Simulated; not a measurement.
# SeO2Sn2S, r2SCAN: a self-consistent calculation at fixed positions

Program: an electronic-structure code (development build), plane waves with its own PAW datasets. The cell is a crystal's, with a point defect. It was generated, and needn't be a real material.

## Input

Lengths are in Å, energies in eV and positions fractional. Keys for the starting density, mixing and convergence are left out.

```yaml
crystal:
  lattice:
    - [3.997744, -0.080167, 0.015224]
    - [-2.068299, 3.604487, 0.056111]
    - [0.026942, 0.130215, 7.240459]
  atoms:
    - { symbol: Se, position: [0.013028, 0.99825, 0.011489] }
    - { symbol: O, position: [0.301218, 0.59643, 0.605] }
    - { symbol: O, position: [0.61845, 0.376341, 0.374976] }
    - { symbol: Sn, position: [0.283268, 0.667523, 0.294434] }
    - { symbol: Sn, position: [0.629102, 0.330323, 0.69968] }
    - { symbol: S, position: [0.968903, 0.020107, 0.489494] }
kpoints:
  mp_grid: { grid: [5, 5, 3], shift: [0.5, 0.0, 0.5] }
magnetization:
  spin_polarized: false
scf:
  occupations: { method: fermi_dirac }
  lower_state_search: "off"
hamiltonian:
  pseudopotentials: { kind: paw }
  xc: r2scan
basis:
  ecutwfc: 500
```

## Result

- Free energy: -19593.6149 eV per cell, -3265.6025 eV per atom (its zero depends on the PAW datasets)
- Energy extrapolated to zero smearing: -19593.5652 eV per cell
- Valence electrons: 62
- k-points at the start of the run: 38
- Spin: not polarised

Electrons near each atom are the smooth valence density's integral over a sphere (radii in Å: Se 1.40, O 0.95, Sn 1.40, S 1.32). The spheres may overlap, only waves up to 11 Å⁻¹ are summed, and the values aren't ionic charges.

| Atom | Electrons |
|---|---|
| Se 1 | 14.84 |
| O 2 | 5.61 |
| O 3 | 5.59 |
| Sn 4 | 12.04 |
| Sn 5 | 12.03 |
| S 6 | 5.34 |

Long-wave Fourier components of the smooth valence density, as its integral over the cell times exp(-iG·r), in electrons:

| h k l | d, Å | Re | Im |
|---|---|---|---|
| 0 0 1 | 7.237 | -6.12 | -2.09 |
| 0 0 2 | 3.618 | 1.16 | -1.72 |
| 0 1 0 | 3.561 | -1.10 | -1.00 |
| 1 -1 0 | 3.545 | 4.29 | -2.95 |
| 1 0 0 | 3.427 | 1.78 | -3.88 |
| 0 1 1 | 3.241 | 26.6 | 0.13 |
| 1 -1 -1 | 3.197 | 4.88 | -2.91 |
| 1 -1 1 | 3.171 | 18.9 | 0.45 |
| 0 1 -1 | 3.150 | 5.94 | 1.79 |
| 1 0 1 | 3.127 | 5.36 | -3.15 |
| 1 0 -1 | 3.068 | 22.6 | 3.37 |
| 0 1 2 | 2.585 | 14.6 | -0.42 |
| 1 -1 -2 | 2.545 | 16.0 | 3.45 |
| 1 0 2 | 2.519 | 16.0 | -0.45 |

This state isn't known to be the ground state.
